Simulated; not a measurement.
# Nd2Si4Ru4, a composed functional: a self-consistent calculation at fixed positions

Program: an electronic-structure code (development build), plane waves with its own PAW datasets. The cell is disordered. It was generated, and needn't be a real material.

## Input

Lengths are in Å, energies in eV and positions fractional. Keys for the starting density, mixing and convergence are left out.

```yaml
crystal:
  lattice:
    - [5.712993, -0.588445, -1.017097]
    - [0.273736, 5.371371, 0.202542]
    - [0.199455, -0.275886, 5.874636]
  atoms:
    - { symbol: Nd, position: [0.4547, 0.205686, 0.845947] }
    - { symbol: Nd, position: [0.758731, 0.858941, 0.213308] }
    - { symbol: Si, position: [0.200566, 0.859814, 0.549886] }
    - { symbol: Si, position: [0.068903, 0.430061, 0.642895] }
    - { symbol: Si, position: [0.847977, 0.070347, 0.670218] }
    - { symbol: Si, position: [0.377879, 0.522123, 0.474202] }
    - { symbol: Ru, position: [0.722368, 0.358187, 0.373239] }
    - { symbol: Ru, position: [0.73364, 0.645395, 0.74285] }
    - { symbol: Ru, position: [0.016506, 0.32389, 0.03449] }
    - { symbol: Ru, position: [0.147771, 0.788121, 0.954719] }
kpoints:
  mp_grid: { grid: [3, 4, 3], shift: [0.0, 0.0, 0.0] }
magnetization:
  spin_polarized: false
scf:
  occupations: { method: gaussian, width: 0.016 }
  lower_state_search: "off"
hamiltonian:
  pseudopotentials: { kind: paw }
  xc:
    exchange: { pbe: { weight: 1.0, kappa: 0.646, mu: 0.2109 } }
    correlation: lyp
basis:
  ecutwfc: 420
```

## Result

- Free energy: -40619.1782 eV per cell, -4061.9178 eV per atom (its zero depends on the PAW datasets)
- Energy extrapolated to zero smearing: -40619.1758 eV per cell
- Valence electrons: 108
- k-points at the start of the run: 19
- Spin: not polarised

Electrons near each atom are the smooth valence density's integral over a sphere (radii in Å: Nd 1.40, Si 1.40, Ru 1.40). The spheres may overlap, only waves up to 11 Å⁻¹ are summed, and the values aren't ionic charges.

| Atom | Electrons |
|---|---|
| Nd 1 | 11.81 |
| Nd 2 | 11.71 |
| Si 3 | 3.62 |
| Si 4 | 4.19 |
| Si 5 | 3.88 |
| Si 6 | 3.87 |
| Ru 7 | 15.41 |
| Ru 8 | 15.37 |
| Ru 9 | 15.11 |
| Ru 10 | 15.17 |

Long-wave Fourier components of the smooth valence density, as its integral over the cell times exp(-iG·r), in electrons:

| h k l | d, Å | Re | Im |
|---|---|---|---|
| 0 0 1 | 5.829 | 16.6 | 8.47 |
| 1 0 0 | 5.768 | 11.3 | 19.2 |
| 0 1 0 | 5.373 | -10.9 | -0.69 |
| 1 0 -1 | 4.413 | 5.07 | -11.0 |
| 1 -1 0 | 4.053 | -3.03 | -13.7 |
| 0 1 -1 | 3.981 | 13.7 | 5.31 |
| 0 1 1 | 3.920 | -0.40 | 0.23 |
| 1 0 1 | 3.845 | 23.2 | -20.3 |
| 1 1 0 | 3.821 | -1.58 | -4.66 |
| 1 -1 -1 | 3.467 | -17.4 | -3.14 |
| 1 1 -1 | 3.356 | -7.92 | 11.3 |
| 1 -1 1 | 3.203 | 8.80 | 9.24 |
| 1 1 1 | 3.056 | -7.03 | -4.76 |
| 0 0 2 | 2.914 | 0.08 | 10.8 |

This state isn't known to be the ground state.
